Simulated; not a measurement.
# Hg2Cl2, PBE: a self-consistent calculation at fixed positions

Program: an electronic-structure code (development build), plane waves with its own PAW datasets. The cell is strained, with displaced atoms. It was generated, and needn't be a real material.

## Input

Lengths are in Å, energies in eV and positions fractional. Keys for the starting density, mixing and convergence are left out.

```yaml
crystal:
  lattice:
    - [-0.146014, 4.565298, -0.008491]
    - [4.598199, -0.146014, 0.095051]
    - [2.110047, 2.220008, -5.545886]
  atoms:
    - { symbol: Hg, position: [0.117044, 0.140746, 0.768259] }
    - { symbol: Hg, position: [0.902691, 0.902665, 0.25988] }
    - { symbol: Cl, position: [0.350189, 0.319501, 0.305685] }
    - { symbol: Cl, position: [0.638895, 0.638053, 0.702319] }
kpoints:
  mp_grid: { grid: [4, 4, 3], shift: [0.0, 0.5, 0.5] }
magnetization:
  spin_polarized: false
scf:
  occupations: { method: gaussian, width: 0.0587 }
  lower_state_search: "off"
hamiltonian:
  pseudopotentials: { kind: paw }
  xc: pbe
basis:
  ecutwfc: 420
```

## Result

- Free energy: -29787.9229 eV per cell, -7446.9807 eV per atom (its zero depends on the PAW datasets)
- Energy extrapolated to zero smearing: -29787.9229 eV per cell
- Valence electrons: 54
- k-points at the start of the run: 24
- Spin: not polarised

Electrons near each atom are the smooth valence density's integral over a sphere (radii in Å: Hg 1.40, Cl 1.28). The spheres may overlap, only waves up to 11 Å⁻¹ are summed, and the values aren't ionic charges.

| Atom | Electrons |
|---|---|
| Hg 1 | 18.43 |
| Hg 2 | 18.45 |
| Cl 3 | 6.14 |
| Cl 4 | 6.15 |

Long-wave Fourier components of the smooth valence density, as the integral over the cell of the density times exp(-iG·r), in electrons:

| h k l | d, Å | Re | Im |
|---|---|---|---|
| 0 0 1 | 5.586 | -2.68 | 0.01 |
| 0 1 0 | 4.307 | 17.3 | -3.82 |
| 1 0 1 | 4.223 | 14.3 | -3.02 |
| 1 0 0 | 4.218 | 18.0 | -1.70 |
| 0 1 1 | 4.184 | 14.9 | -5.45 |
| 1 -1 0 | 3.342 | 34.9 | 1.22 |
| 1 1 1 | 3.136 | 32.0 | -6.19 |
| 0 1 -1 | 2.951 | -9.55 | 1.83 |
| 1 -1 1 | 2.908 | -3.78 | 0.37 |
| 1 0 2 | 2.886 | -11.0 | 4.17 |
| 1 0 -1 | 2.881 | -8.17 | -0.01 |
| 0 1 2 | 2.835 | -9.61 | 5.60 |
| 1 -1 -1 | 2.829 | 0.95 | 0.52 |
| 0 0 2 | 2.793 | -28.0 | 4.37 |

This state isn't known to be the ground state.
